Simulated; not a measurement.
# Se4Cu6K2, r2SCAN: a self-consistent calculation at fixed positions

Program: an electronic-structure code (development build), plane waves with its own PAW datasets. The cell is a known structure type with other elements put in, at an estimated volume. It was generated, and needn't be a real material.

## Input

Lengths are in Å, energies in eV and positions fractional. Keys for the starting density, mixing and convergence are left out.

```yaml
crystal:
  lattice:
    - [0.0, 4.100407, 0.0]
    - [7.855612, -2.050203, 0.0]
    - [3.07945, 0.0, -7.67584]
  atoms:
    - { symbol: Se, position: [0.5213, 0.0426, 0.7577] }
    - { symbol: Se, position: [0.4787, 0.9574, 0.2423] }
    - { symbol: Cu, position: [0.5843, 0.1686, 0.3976] }
    - { symbol: Cu, position: [0.4157, 0.8314, 0.6024] }
    - { symbol: Se, position: [0.7983, 0.5966, 0.6939] }
    - { symbol: Se, position: [0.2017, 0.4034, 0.3061] }
    - { symbol: K, position: [0.1336, 0.2672, 0.9554] }
    - { symbol: K, position: [0.8664, 0.7328, 0.0446] }
    - { symbol: Cu, position: [0.9304, 0.8608, 0.4136] }
    - { symbol: Cu, position: [0.0696, 0.1392, 0.5864] }
    - { symbol: Cu, position: [0.6959, 0.3918, 0.5289] }
    - { symbol: Cu, position: [0.3041, 0.6082, 0.4711] }
kpoints:
  mp_grid: { grid: [5, 3, 3], shift: [0.5, 0.0, 0.0] }
magnetization:
  spin_polarized: false
scf:
  occupations: { method: cold, width: 0.0364 }
  lower_state_search: "off"
hamiltonian:
  pseudopotentials: { kind: paw }
  xc: r2scan
basis:
  ecutwfc: 500
```

## Result

- Free energy: -64790.8897 eV per cell, -5399.2408 eV per atom (its zero depends on the PAW datasets)
- Energy extrapolated to zero smearing: -64790.8897 eV per cell
- Valence electrons: 196
- k-points at the start of the run: 23
- Spin: not polarised

Electrons near each atom are the smooth valence density's integral over a sphere (radii in Å: Se 1.40, Cu 1.40, K 1.40). The spheres may overlap, only waves up to 11 Å⁻¹ are summed, and the values aren't ionic charges.

| Atom | Electrons |
|---|---|
| Se 1 | 15.18 |
| Se 2 | 15.18 |
| Cu 3 | 18.65 |
| Cu 4 | 18.65 |
| Se 5 | 15.10 |
| Se 6 | 15.10 |
| K 7 | 7.80 |
| K 8 | 7.80 |
| Cu 9 | 18.65 |
| Cu 10 | 18.65 |
| Cu 11 | 18.55 |
| Cu 12 | 18.55 |

Long-wave Fourier components of the smooth valence density, as its integral over the cell times exp(-iG·r), in electrons:

| h k l | d, Å | Re | Im |
|---|---|---|---|
| 0 0 1 | 7.676 | -89.3 | 0.00 |
| 0 1 0 | 7.291 | 15.3 | 0.00 |
| 0 1 1 | 6.670 | -2.35 | 0.00 |
| 0 1 -1 | 4.513 | 5.63 | 0.00 |
| 0 1 2 | 4.079 | -4.52 | 0.00 |
| 1 0 0 | 3.947 | -18.7 | 0.00 |
| 1 -1 0 | 3.947 | -18.7 | 0.00 |
| 0 2 1 | 3.904 | 26.6 | 0.00 |
| 0 0 2 | 3.838 | 20.0 | 0.00 |
| 1 0 1 | 3.664 | -0.15 | 0.00 |
| 1 -1 -1 | 3.664 | -0.15 | 0.00 |
| 0 2 0 | 3.645 | 2.75 | 0.00 |
| 1 0 -1 | 3.375 | 22.0 | 0.00 |
| 1 -1 1 | 3.375 | 22.0 | 0.00 |

This state isn't known to be the ground state.
